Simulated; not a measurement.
# HRb2Br6, PBE: a self-consistent calculation at fixed positions

Program: an electronic-structure code (development build), plane waves with its own PAW datasets. The cell is a known structure type with other elements put in, then strained and with its atoms displaced. It was generated, and needn't be a real material.

## Input

Lengths are in Å, energies in eV and positions fractional. Keys for the starting density, mixing and convergence are left out.

```yaml
crystal:
  lattice:
    - [0.060551, 4.961762, 5.369822]
    - [4.81459, -0.048288, 5.478661]
    - [4.760276, 5.016286, 0.006027]
  atoms:
    - { symbol: H, position: [0.002984, 0.992677, 0.014256] }
    - { symbol: Rb, position: [0.245626, 0.268615, 0.233378] }
    - { symbol: Rb, position: [0.730919, 0.711545, 0.742478] }
    - { symbol: Br, position: [0.758674, 0.218924, 0.277335] }
    - { symbol: Br, position: [0.216532, 0.741589, 0.280512] }
    - { symbol: Br, position: [0.249802, 0.718578, 0.719458] }
    - { symbol: Br, position: [0.754863, 0.21844, 0.770824] }
    - { symbol: Br, position: [0.251479, 0.209825, 0.786671] }
    - { symbol: Br, position: [0.736715, 0.746383, 0.260974] }
kpoints:
  mp_grid: { grid: [3, 3, 3], shift: [0.5, 0.0, 0.0] }
magnetization:
  spin_polarized: false
scf:
  occupations: { method: fermi_dirac }
  lower_state_search: "off"
hamiltonian:
  pseudopotentials: { kind: paw }
  xc: pbe
basis:
  ecutwfc: 420
```

## Result

- Free energy: -23253.1105 eV per cell, -2583.6789 eV per atom (its zero depends on the PAW datasets)
- Energy extrapolated to zero smearing: -23252.8929 eV per cell
- Valence electrons: 61
- k-points at the start of the run: 14
- Spin: not polarised

Electrons near each atom are the smooth valence density's integral over a sphere (radii in Å: H 0.66, Rb 1.40, Br 1.40). The spheres may overlap, only waves up to 11 Å⁻¹ are summed, and the values aren't ionic charges.

| Atom | Electrons |
|---|---|
| H 1 | 0.36 |
| Rb 2 | 7.46 |
| Rb 3 | 7.47 |
| Br 4 | 5.86 |
| Br 5 | 5.88 |
| Br 6 | 5.85 |
| Br 7 | 5.89 |
| Br 8 | 5.95 |
| Br 9 | 5.95 |

Long-wave Fourier components of the smooth valence density, as its integral over the cell times exp(-iG·r), in electrons:

| h k l | d, Å | Re | Im |
|---|---|---|---|
| 0 1 0 | 5.898 | 0.37 | 0.13 |
| 1 1 1 | 5.832 | 1.26 | 0.14 |
| 0 0 1 | 5.817 | -0.24 | -0.12 |
| 1 0 0 | 5.740 | 1.26 | 0.06 |
| 1 1 0 | 5.419 | -2.02 | 0.43 |
| 1 0 1 | 5.013 | -2.14 | -2.61 |
| 0 1 1 | 4.756 | -1.34 | -4.19 |
| 0 1 -1 | 3.717 | 3.46 | -3.07 |
| 2 1 1 | 3.644 | 2.28 | 2.33 |
| 1 2 1 | 3.616 | 2.81 | -0.03 |
| 1 0 -1 | 3.535 | 3.01 | 0.68 |
| 1 1 2 | 3.453 | 3.26 | 1.28 |
| 1 -1 0 | 3.447 | 3.38 | 1.17 |
| 1 2 0 | 3.240 | 2.90 | 0.34 |

This state isn't known to be the ground state.
